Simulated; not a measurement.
# Ag2Se4Al2, LDA with spin-orbit coupling: a self-consistent calculation at fixed positions

Program: an electronic-structure code (development build), plane waves with its own PAW datasets. The cell is strained, with displaced atoms. It was generated, and needn't be a real material.

## Input

Lengths are in Å, energies in eV and positions fractional. Keys for the starting density, mixing and convergence are left out.

```yaml
crystal:
  lattice:
    - [0.008934, 6.062507, 0.003269]
    - [6.061727, 0.008934, -0.009134]
    - [3.043574, 3.032771, -5.487393]
  atoms:
    - { symbol: Ag, position: [0.978094, 0.008049, 0.998893] }
    - { symbol: Ag, position: [0.787221, 0.259499, 0.501582] }
    - { symbol: Se, position: [0.37678, 0.389017, 0.764486] }
    - { symbol: Se, position: [0.634019, 0.125756, 0.240181] }
    - { symbol: Se, position: [0.892062, 0.859681, 0.742466] }
    - { symbol: Se, position: [0.156746, 0.610239, 0.247178] }
    - { symbol: Al, position: [0.502345, 0.51259, 0.996036] }
    - { symbol: Al, position: [0.268718, 0.745036, 0.487202] }
kpoints:
  mp_grid: { grid: [4, 4, 4], shift: [0.5, 0.5, 0.0] }
magnetization:
  noncollinear: true
  spin_orbit: true
scf:
  occupations: { method: fermi_dirac }
hamiltonian:
  pseudopotentials: { kind: paw_fr }
  xc: lda
basis:
  ecutwfc: 420
```

## Result

- Free energy: -37484.1284 eV per cell, -4685.5161 eV per atom (its zero depends on the PAW datasets)
- Energy extrapolated to zero smearing: -37484.1283 eV per cell
- Valence electrons: 108
- k-points at the start of the run: 32
- Spin: spinor wavefunctions, with every site's spin moment under 0.01 μB

Electrons near each atom are the smooth valence density's integral over a sphere (radii in Å: Ag 1.40, Se 1.40, Al 1.40). The spheres may overlap, only waves up to 11 Å⁻¹ are summed, and the values aren't ionic charges.

| Atom | Electrons |
|---|---|
| Ag 1 | 18.15 |
| Ag 2 | 18.12 |
| Se 3 | 15.09 |
| Se 4 | 15.13 |
| Se 5 | 15.13 |
| Se 6 | 15.20 |
| Al 7 | 2.13 |
| Al 8 | 2.01 |

Long-wave Fourier components of the smooth valence density, as the integral over the cell of the density times exp(-iG·r), in electrons:

| h k l | d, Å | Re | Im |
|---|---|---|---|
| 0 0 1 | 5.484 | 1.74 | 0.15 |
| 0 1 1 | 5.312 | 12.3 | 11.5 |
| 1 0 0 | 5.308 | 17.6 | 14.5 |
| 1 0 1 | 5.304 | 8.62 | -10.4 |
| 0 1 0 | 5.299 | 11.0 | -14.7 |
| 1 1 1 | 4.293 | 0.83 | 6.81 |
| 1 -1 0 | 4.280 | 0.24 | 8.59 |
| 1 1 2 | 3.383 | 25.5 | -49.1 |
| 1 -1 -1 | 3.379 | 22.3 | -45.5 |
| 1 1 0 | 3.378 | 31.2 | 43.8 |
| 1 -1 1 | 3.369 | 33.1 | 46.3 |
| 0 1 2 | 3.135 | 15.0 | -16.7 |
| 1 0 -1 | 3.132 | 8.38 | -13.2 |
| 1 0 2 | 3.130 | 18.8 | 14.3 |

This state isn't known to be the ground state.
